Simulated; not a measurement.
# SbLuPd, PBE: a self-consistent calculation at fixed positions

Program: an electronic-structure code (development build), plane waves with its own PAW datasets. The cell is a known structure type with other elements put in, then strained and with its atoms displaced. It was generated, and needn't be a real material.

## Input

Lengths are in Å, energies in eV and positions fractional. Keys for the starting density, mixing and convergence are left out.

```yaml
crystal:
  lattice:
    - [0.010368, 3.222306, 3.207606]
    - [3.210057, 0.000993, 3.21698]
    - [3.213178, 3.234801, -0.002127]
  atoms:
    - { symbol: Sb, position: [0.99088, 0.98125, 0.03688] }
    - { symbol: Lu, position: [0.482457, 0.540908, 0.467842] }
    - { symbol: Pd, position: [0.273184, 0.233892, 0.235402] }
kpoints:
  mp_grid: { grid: [5, 5, 5], shift: [0.5, 0.5, 0.0] }
magnetization:
  spin_polarized: false
scf:
  occupations: { method: fermi_dirac }
  lower_state_search: "off"
hamiltonian:
  pseudopotentials: { kind: paw }
  xc: pbe
basis:
  ecutwfc: 420
```

## Result

- Free energy: -28192.5014 eV per cell, -9397.5005 eV per atom (its zero depends on the PAW datasets)
- Energy extrapolated to zero smearing: -28192.4984 eV per cell
- Valence electrons: 58
- k-points at the start of the run: 63
- Spin: not polarised

Electrons near each atom are the smooth valence density's integral over a sphere (radii in Å: Sb 1.40, Lu 1.40, Pd 1.40). The spheres may overlap, only waves up to 11 Å⁻¹ are summed, and the values aren't ionic charges.

| Atom | Electrons |
|---|---|
| Sb 1 | 13.29 |
| Lu 2 | 22.99 |
| Pd 3 | 17.59 |

Long-wave Fourier components of the smooth valence density, as the integral over the cell of the density times exp(-iG·r), in electrons:

| h k l | d, Å | Re | Im |
|---|---|---|---|
| 0 0 1 | 3.720 | -7.41 | -19.7 |
| 1 1 1 | 3.717 | -9.36 | 11.8 |
| 0 1 0 | 3.715 | -6.78 | -7.31 |
| 1 0 0 | 3.701 | -10.6 | -14.8 |
| 1 0 1 | 3.228 | 14.0 | 4.54 |
| 1 1 0 | 3.213 | 14.6 | -0.43 |
| 0 1 1 | 3.206 | 15.1 | -4.40 |
| 0 1 -1 | 2.281 | 27.9 | -3.88 |
| 1 1 2 | 2.280 | 28.9 | 2.92 |
| 2 1 1 | 2.273 | 29.5 | 1.47 |
| 1 2 1 | 2.272 | 29.2 | -1.10 |
| 1 -1 0 | 2.270 | 28.4 | 2.50 |
| 1 0 -1 | 2.267 | 29.0 | -1.45 |
| 1 0 2 | 1.948 | -5.71 | -1.26 |

This state isn't known to be the ground state.
